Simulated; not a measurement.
# La2Al8Co2, a composed functional: a self-consistent calculation at fixed positions

Program: an electronic-structure code (development build), plane waves with its own PAW datasets. The cell is strained, with displaced atoms. It was generated, and needn't be a real material.

## Input

Lengths are in Å, energies in eV and positions fractional. Keys for the starting density, mixing and convergence are left out.

```yaml
crystal:
  lattice:
    - [7.511468, -0.035749, -0.02209]
    - [-0.018949, 3.998741, 0.014688]
    - [-0.020145, 0.025271, 6.829095]
  atoms:
    - { symbol: La, position: [0.260645, 0.984491, 0.412464] }
    - { symbol: La, position: [0.745103, 0.010003, 0.618824] }
    - { symbol: Al, position: [0.990628, 0.004898, 0.998196] }
    - { symbol: Al, position: [0.504305, 0.026806, 0.004151] }
    - { symbol: Al, position: [0.256107, 0.51139, 0.00666] }
    - { symbol: Al, position: [0.755168, 0.523129, 0.997006] }
    - { symbol: Co, position: [0.272013, 0.010299, 0.836285] }
    - { symbol: Co, position: [0.736509, 0.970783, 0.199849] }
    - { symbol: Al, position: [0.036193, 0.424983, 0.687465] }
    - { symbol: Al, position: [0.456932, 0.490048, 0.754561] }
    - { symbol: Al, position: [0.554969, 0.47931, 0.317683] }
    - { symbol: Al, position: [0.936242, 0.502792, 0.30119] }
kpoints:
  mp_grid: { grid: [3, 5, 3], shift: [0.0, 0.0, 0.5] }
magnetization:
  spin_polarized: false
scf:
  occupations: { method: fermi_dirac, width: 0.1107 }
  lower_state_search: "off"
hamiltonian:
  pseudopotentials: { kind: paw }
  xc: { exchange: r2scan, correlation: pbe }
basis:
  ecutwfc: 500
```

## Result

- Free energy: -27116.4480 eV per cell, -2259.7040 eV per atom (its zero depends on the PAW datasets)
- Energy extrapolated to zero smearing: -27116.3950 eV per cell
- Valence electrons: 80
- k-points at the start of the run: 23
- Spin: not polarised

Electrons near each atom are the smooth valence density's integral over a sphere (radii in Å: La 1.40, Al 1.40, Co 1.39). The spheres may overlap, only waves up to 11 Å⁻¹ are summed, and the values aren't ionic charges.

| Atom | Electrons |
|---|---|
| La 1 | 8.29 |
| La 2 | 8.39 |
| Al 3 | 2.34 |
| Al 4 | 2.85 |
| Al 5 | 2.53 |
| Al 6 | 2.53 |
| Co 7 | 17.32 |
| Co 8 | 17.23 |
| Al 9 | 2.21 |
| Al 10 | 2.47 |
| Al 11 | 2.26 |
| Al 12 | 2.25 |

Long-wave Fourier components of the smooth valence density, as the integral over the cell of the density times exp(-iG·r), in electrons:

| h k l | d, Å | Re | Im |
|---|---|---|---|
| 1 0 0 | 7.511 | -4.58 | 0.90 |
| 0 0 1 | 6.829 | 5.76 | -0.07 |
| 1 0 -1 | 5.067 | -21.8 | -1.89 |
| 1 0 1 | 5.038 | 18.9 | -2.98 |
| 0 1 0 | 3.998 | 35.5 | 1.10 |
| 2 0 0 | 3.756 | -35.0 | 2.32 |
| 1 -1 0 | 3.543 | -0.67 | 0.00 |
| 1 1 0 | 3.516 | -6.13 | -0.44 |
| 0 1 1 | 3.462 | 8.19 | 0.14 |
| 0 1 -1 | 3.440 | 0.31 | 0.60 |
| 0 0 2 | 3.414 | -14.1 | 4.06 |
| 2 0 -1 | 3.299 | 0.72 | 0.18 |
| 2 0 1 | 3.283 | -8.90 | 2.23 |
| 1 -1 -1 | 3.157 | -16.4 | -0.53 |

This state isn't known to be the ground state. Spin polarisation was switched off, and a magnetic state may lie much lower.
